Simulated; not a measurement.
# RuGeCa3, a composed functional: a self-consistent calculation at fixed positions

Program: an electronic-structure code (development build), plane waves with its own PAW datasets. The cell is a known structure type with other elements put in, at an estimated volume. It was generated, and needn't be a real material.

## Input

Lengths are in Å, energies in eV and positions fractional. Keys for the starting density, mixing and convergence are left out.

```yaml
crystal:
  lattice:
    - [4.852061, 0.0, 0.0]
    - [0.0, 4.852061, 0.0]
    - [0.0, 0.0, 4.852061]
  atoms:
    - { symbol: Ru, position: [0.5, 0.5, 0.5] }
    - { symbol: Ge, position: [0.0, 0.0, 0.0] }
    - { symbol: Ca, position: [0.0, 0.5, 0.5] }
    - { symbol: Ca, position: [0.5, 0.0, 0.5] }
    - { symbol: Ca, position: [0.5, 0.5, 0.0] }
kpoints:
  mp_grid: { grid: [2, 2, 2], shift: [0, 0, 0] }
magnetization:
  spin_polarized: false
scf:
  occupations: { method: fermi_dirac }
hamiltonian:
  pseudopotentials: { kind: paw }
  xc: { exchange: pbesol, correlation: pbesol, exx: { coeff: 0.293 } }
basis:
  ecutwfc: 420
```

## Result

The hybrid ran on the mesh above. Its free energy and density were then corrected to a 4×4×4 mesh, by adding the change that a PBEsol run showed between the two meshes.

- Free energy: -15512.1445 eV per cell, -3102.4289 eV per atom (its zero depends on the PAW datasets)
- Valence electrons: 60
- k-points at the start of the run: 4
- Spin: not polarised

Electrons near each atom are the smooth valence density's integral over a sphere (radii in Å: Ru 1.40, Ge 1.40, Ca 1.40). The spheres may overlap, only waves up to 11 Å⁻¹ are summed, and the values aren't ionic charges.

| Atom | Electrons |
|---|---|
| Ru 1 | 15.87 |
| Ge 2 | 12.63 |
| Ca 3 | 8.88 |
| Ca 4 | 8.88 |
| Ca 5 | 8.88 |

Long-wave Fourier components of the smooth valence density, as its integral over the cell times exp(-iG·r), in electrons:

| h k l | d, Å | Re | Im |
|---|---|---|---|
| 0 0 1 | 4.852 | -9.00 | 0.00 |
| 0 1 0 | 4.852 | -9.00 | 0.00 |
| 1 0 0 | 4.852 | -9.00 | 0.00 |
| 0 1 1 | 3.431 | 15.2 | 0.00 |
| 0 1 -1 | 3.431 | 15.2 | 0.00 |
| 1 0 1 | 3.431 | 15.2 | 0.00 |
| 1 0 -1 | 3.431 | 15.2 | 0.00 |
| 1 1 0 | 3.431 | 15.2 | 0.00 |
| 1 -1 0 | 3.431 | 15.2 | 0.00 |
| 1 1 1 | 2.801 | 15.9 | 0.00 |
| 1 1 -1 | 2.801 | 15.9 | 0.00 |
| 1 -1 1 | 2.801 | 15.9 | 0.00 |
| 1 -1 -1 | 2.801 | 15.9 | 0.00 |
| 0 0 2 | 2.426 | 29.9 | 0.00 |

This state isn't known to be the ground state.
